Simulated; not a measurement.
# Cd2P2S6, PBE: a self-consistent calculation at fixed positions

Program: an electronic-structure code (development build), plane waves with its own PAW datasets. The cell is strained, with displaced atoms. It was generated, and needn't be a real material.

## Input

Lengths are in Å, energies in eV and positions fractional. Keys for the starting density, mixing and convergence are left out.

```yaml
crystal:
  lattice:
    - [3.138935, 5.435587, 0.024938]
    - [-3.132094, 5.431637, -0.006397]
    - [-3.101667, 1.820399, 6.550521]
  atoms:
    - { symbol: Cd, position: [0.332662, 0.343394, 0.988068] }
    - { symbol: Cd, position: [0.674136, 0.645872, 0.020128] }
    - { symbol: P, position: [0.058589, 0.876988, 0.17555] }
    - { symbol: P, position: [0.936006, 0.119644, 0.82169] }
    - { symbol: S, position: [0.764897, 0.13834, 0.264258] }
    - { symbol: S, position: [0.098878, 0.503492, 0.251183] }
    - { symbol: S, position: [0.393568, 0.841207, 0.260142] }
    - { symbol: S, position: [0.237433, 0.85821, 0.747531] }
    - { symbol: S, position: [0.893076, 0.487427, 0.744257] }
    - { symbol: S, position: [0.60555, 0.163037, 0.736182] }
kpoints:
  mp_grid: { grid: [4, 4, 3], shift: [0.0, 0.5, 0.0] }
magnetization:
  spin_polarized: false
scf:
  occupations: { method: fermi_dirac }
  lower_state_search: "off"
hamiltonian:
  pseudopotentials: { kind: paw }
  xc: pbe
basis:
  ecutwfc: 420
```

## Result

- Free energy: -23436.5927 eV per cell, -2343.6593 eV per atom (its zero depends on the PAW datasets)
- Energy extrapolated to zero smearing: -23436.5927 eV per cell
- Valence electrons: 86
- k-points at the start of the run: 24
- Spin: not polarised

Electrons near each atom are the smooth valence density's integral over a sphere (radii in Å: Cd 1.40, P 1.39, S 1.32). The spheres may overlap, only waves up to 11 Å⁻¹ are summed, and the values aren't ionic charges.

| Atom | Electrons |
|---|---|
| Cd 1 | 18.62 |
| Cd 2 | 18.63 |
| P 3 | 5.27 |
| P 4 | 5.47 |
| S 5 | 5.36 |
| S 6 | 5.42 |
| S 7 | 5.37 |
| S 8 | 5.41 |
| S 9 | 5.46 |
| S 10 | 5.42 |

Long-wave Fourier components of the smooth valence density, as its integral over the cell times exp(-iG·r), in electrons:

| h k l | d, Å | Re | Im |
|---|---|---|---|
| 0 0 1 | 6.563 | 37.9 | -0.87 |
| 1 0 0 | 5.252 | -9.16 | 0.62 |
| 1 1 0 | 5.233 | -7.13 | -0.39 |
| 0 1 1 | 5.224 | -9.95 | 0.19 |
| 0 1 0 | 4.768 | -13.3 | -0.86 |
| 1 1 1 | 4.764 | -11.2 | 0.65 |
| 1 0 -1 | 4.737 | -11.8 | -0.30 |
| 1 0 1 | 3.667 | -12.5 | 0.05 |
| 1 1 -1 | 3.642 | -11.6 | -0.88 |
| 0 1 2 | 3.634 | -13.0 | 0.84 |
| 0 0 2 | 3.281 | 7.81 | -1.35 |
| 0 1 -1 | 3.198 | -20.5 | -0.79 |
| 1 1 2 | 3.194 | -18.5 | 1.32 |
| 1 0 -2 | 3.173 | -19.5 | -0.63 |

This state isn't known to be the ground state.
